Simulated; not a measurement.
# Ba2Zn2S2O2, PBE with spin-orbit coupling: a self-consistent calculation at fixed positions

Program: an electronic-structure code (development build), plane waves with its own PAW datasets. The cell is strained, with displaced atoms. It was generated, and needn't be a real material.

## Input

Lengths are in Å, energies in eV and positions fractional. Keys for the starting density, mixing and convergence are left out.

```yaml
crystal:
  lattice:
    - [3.894563, 0.036269, -0.047265]
    - [1.888446, -6.260531, 0.116788]
    - [0.072981, 0.133657, -6.00154]
  atoms:
    - { symbol: Ba, position: [0.407533, 0.215538, 0.762271] }
    - { symbol: Ba, position: [0.60191, 0.787532, 0.261545] }
    - { symbol: Zn, position: [0.105173, 0.813984, 0.754322] }
    - { symbol: Zn, position: [0.881781, 0.206245, 0.247214] }
    - { symbol: S, position: [0.690779, 0.603002, 0.750174] }
    - { symbol: S, position: [0.310074, 0.394697, 0.253757] }
    - { symbol: O, position: [0.003232, 0.986672, 0.006668] }
    - { symbol: O, position: [0.982273, 0.995899, 0.507301] }
kpoints:
  mp_grid: { grid: [5, 3, 3], shift: [0.5, 0.5, 0.5] }
magnetization:
  noncollinear: true
  spin_orbit: true
scf:
  occupations: { method: fermi_dirac }
hamiltonian:
  pseudopotentials: { kind: paw_fr }
  xc: pbe
basis:
  ecutwfc: 420
```

## Result

- Free energy: -21494.7467 eV per cell, -2686.8433 eV per atom (its zero depends on the PAW datasets)
- Energy extrapolated to zero smearing: -21494.7467 eV per cell
- Valence electrons: 68
- k-points at the start of the run: 23
- Spin: spinor wavefunctions, with every site's spin moment under 0.01 μB

Electrons near each atom are the smooth valence density's integral over a sphere (radii in Å: Ba 1.40, Zn 1.40, S 1.32, O 0.95). The spheres may overlap, only waves up to 11 Å⁻¹ are summed, and the values aren't ionic charges.

| Atom | Electrons |
|---|---|
| Ba 1 | 7.42 |
| Ba 2 | 7.42 |
| Zn 3 | 12.06 |
| Zn 4 | 11.72 |
| S 5 | 5.44 |
| S 6 | 5.48 |
| O 7 | 5.72 |
| O 8 | 5.67 |

Long-wave Fourier components of the smooth valence density, as the integral over the cell of the density times exp(-iG·r), in electrons:

| h k l | d, Å | Re | Im |
|---|---|---|---|
| 0 1 0 | 6.273 | 13.9 | 0.12 |
| 0 0 1 | 5.996 | 0.39 | 0.04 |
| 0 1 -1 | 4.434 | 12.7 | -1.43 |
| 0 1 1 | 4.242 | -12.3 | 0.66 |
| 1 0 0 | 3.737 | 13.7 | 1.30 |
| 1 1 0 | 3.700 | 17.0 | 0.92 |
| 1 0 1 | 3.224 | 10.3 | -0.57 |
| 1 1 1 | 3.162 | -7.73 | 0.44 |
| 0 2 0 | 3.137 | -9.24 | 2.87 |
| 1 1 -1 | 3.135 | 8.47 | -0.44 |
| 1 0 -1 | 3.122 | -9.58 | -1.28 |
| 0 0 2 | 2.998 | -19.7 | 0.49 |
| 1 -1 0 | 2.875 | 9.70 | -0.79 |
| 0 2 -1 | 2.831 | 2.30 | -1.03 |

This state isn't known to be the ground state.
